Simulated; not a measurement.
# Rb2Cl5V2, LDA: a self-consistent calculation at fixed positions

Program: an electronic-structure code (development build), plane waves with its own PAW datasets. The cell is a crystal's, with a point defect. It was generated, and needn't be a real material.

## Input

Lengths are in Å, energies in eV and positions fractional. Keys for the starting density, mixing and convergence are left out.

```yaml
crystal:
  lattice:
    - [6.999836, -0.006481, 0.028279]
    - [-3.505531, 6.050713, -0.019134]
    - [0.024004, -0.004895, 5.939865]
  atoms:
    - { symbol: Rb, position: [0.364619, 0.705911, 0.702716] }
    - { symbol: Rb, position: [0.689799, 0.348588, 0.304073] }
    - { symbol: Cl, position: [0.129386, 0.296695, 0.243267] }
    - { symbol: Cl, position: [0.836654, 0.150619, 0.755829] }
    - { symbol: Cl, position: [0.658527, 0.823657, 0.271001] }
    - { symbol: Cl, position: [0.883656, 0.728254, 0.810952] }
    - { symbol: Cl, position: [0.181079, 0.851548, 0.23678] }
    - { symbol: V, position: [0.969438, 0.00694, 0.036399] }
    - { symbol: V, position: [0.00599, 0.964926, 0.454494] }
kpoints:
  mp_grid: { grid: [3, 3, 3], shift: [0.0, 0.5, 0.0] }
magnetization:
  spin_polarized: false
scf:
  occupations: { method: fermi_dirac }
  lower_state_search: "off"
hamiltonian:
  pseudopotentials: { kind: paw }
  xc: lda
basis:
  ecutwfc: 420
```

## Result

- Free energy: -17291.6422 eV per cell, -1921.2936 eV per atom (its zero depends on the PAW datasets)
- Energy extrapolated to zero smearing: -17291.4732 eV per cell
- Valence electrons: 79
- k-points at the start of the run: 14
- Spin: not polarised

Electrons near each atom are the smooth valence density's integral over a sphere (radii in Å: Rb 1.40, Cl 1.28, V 1.40). The spheres may overlap, only waves up to 11 Å⁻¹ are summed, and the values aren't ionic charges.

| Atom | Electrons |
|---|---|
| Rb 1 | 7.43 |
| Rb 2 | 7.43 |
| Cl 3 | 6.36 |
| Cl 4 | 6.22 |
| Cl 5 | 6.29 |
| Cl 6 | 6.31 |
| Cl 7 | 6.31 |
| V 8 | 12.70 |
| V 9 | 12.35 |

Long-wave Fourier components of the smooth valence density, as its integral over the cell times exp(-iG·r), in electrons:

| h k l | d, Å | Re | Im |
|---|---|---|---|
| 1 -1 0 | 6.063 | 18.6 | 5.40 |
| 1 0 0 | 6.053 | 26.1 | 7.34 |
| 0 1 0 | 6.048 | 23.7 | 8.48 |
| 0 0 1 | 5.940 | -1.85 | -11.9 |
| 1 -1 1 | 4.260 | -3.28 | -4.25 |
| 1 0 1 | 4.253 | 2.30 | -1.54 |
| 0 1 -1 | 4.241 | 7.80 | 3.51 |
| 0 1 1 | 4.234 | -4.40 | -6.29 |
| 1 0 -1 | 4.227 | 5.65 | 5.67 |
| 1 -1 -1 | 4.226 | 8.69 | 9.91 |
| 2 -1 0 | 3.500 | 22.5 | 0.11 |
| 1 -2 0 | 3.496 | 14.7 | -0.91 |
| 1 1 0 | 3.491 | 24.5 | -0.41 |
| 2 -2 0 | 3.032 | 2.25 | 2.93 |

This state isn't known to be the ground state.
